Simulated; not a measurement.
# Na5SCoO2, a composed functional: a self-consistent calculation at fixed positions

Program: an electronic-structure code (development build), plane waves with its own PAW datasets. The cell is strained, with displaced atoms. It was generated, and needn't be a real material.

## Input

Lengths are in Å, energies in eV and positions fractional. Keys for the starting density, mixing and convergence are left out.

```yaml
crystal:
  lattice:
    - [4.558377, -0.034121, 0.053686]
    - [-0.034121, 4.604452, -0.020382]
    - [0.094062, -0.03571, 7.882874]
  atoms:
    - { symbol: Na, position: [0.954301, 0.978885, 0.492945] }
    - { symbol: S, position: [0.503461, 0.509821, 0.523919] }
    - { symbol: Na, position: [0.989543, 0.50858, 0.26519] }
    - { symbol: Na, position: [0.469023, 0.018241, 0.24173] }
    - { symbol: Na, position: [0.98309, 0.537169, 0.742366] }
    - { symbol: Na, position: [0.543803, 0.982189, 0.726196] }
    - { symbol: Co, position: [0.985693, 0.064658, 0.992204] }
    - { symbol: O, position: [0.005502, 0.058789, 0.191185] }
    - { symbol: O, position: [0.980941, 0.980535, 0.762374] }
kpoints:
  mp_grid: { grid: [4, 4, 3], shift: [0.5, 0.5, 0.5] }
magnetization:
  spin_polarized: false
scf:
  occupations: { method: methfessel_paxton, width: 0.071 }
  lower_state_search: "off"
hamiltonian:
  pseudopotentials: { kind: paw }
  xc: { exchange: { rpbe: 0.39, b88: 0.61 }, correlation: pbe }
basis:
  ecutwfc: 420
```

## Result

- Free energy: -14621.5577 eV per cell, -1624.6175 eV per atom (its zero depends on the PAW datasets)
- Energy extrapolated to zero smearing: -14621.5520 eV per cell
- Valence electrons: 80
- k-points at the start of the run: 24
- Spin: not polarised

Electrons near each atom are the smooth valence density's integral over a sphere (radii in Å: Na 1.40, S 1.32, Co 1.39, O 0.95). The spheres may overlap, only waves up to 11 Å⁻¹ are summed, and the values aren't ionic charges.

| Atom | Electrons |
|---|---|
| Na 1 | 8.43 |
| S 2 | 5.29 |
| Na 3 | 8.38 |
| Na 4 | 8.37 |
| Na 5 | 8.53 |
| Na 6 | 8.57 |
| Co 7 | 17.86 |
| O 8 | 5.85 |
| O 9 | 5.69 |

Long-wave Fourier components of the smooth valence density, as its integral over the cell times exp(-iG·r), in electrons:

| h k l | d, Å | Re | Im |
|---|---|---|---|
| 0 0 1 | 7.881 | 2.92 | 1.70 |
| 0 1 0 | 4.604 | 27.3 | -3.74 |
| 1 0 0 | 4.557 | 28.8 | 5.99 |
| 0 1 -1 | 3.990 | 17.2 | -8.28 |
| 1 0 1 | 3.986 | 8.43 | -0.99 |
| 0 1 1 | 3.960 | 6.98 | -7.23 |
| 0 0 2 | 3.941 | -12.6 | -4.08 |
| 1 0 -1 | 3.905 | 17.2 | -1.73 |
| 1 -1 0 | 3.263 | 4.38 | 6.32 |
| 1 1 0 | 3.215 | 3.25 | -0.84 |
| 1 -1 1 | 3.040 | 3.16 | 6.82 |
| 1 0 2 | 3.016 | 7.79 | 4.46 |
| 0 1 -2 | 3.007 | 8.36 | -2.10 |
| 1 -1 -1 | 2.990 | 7.05 | 3.31 |

This state isn't known to be the ground state.
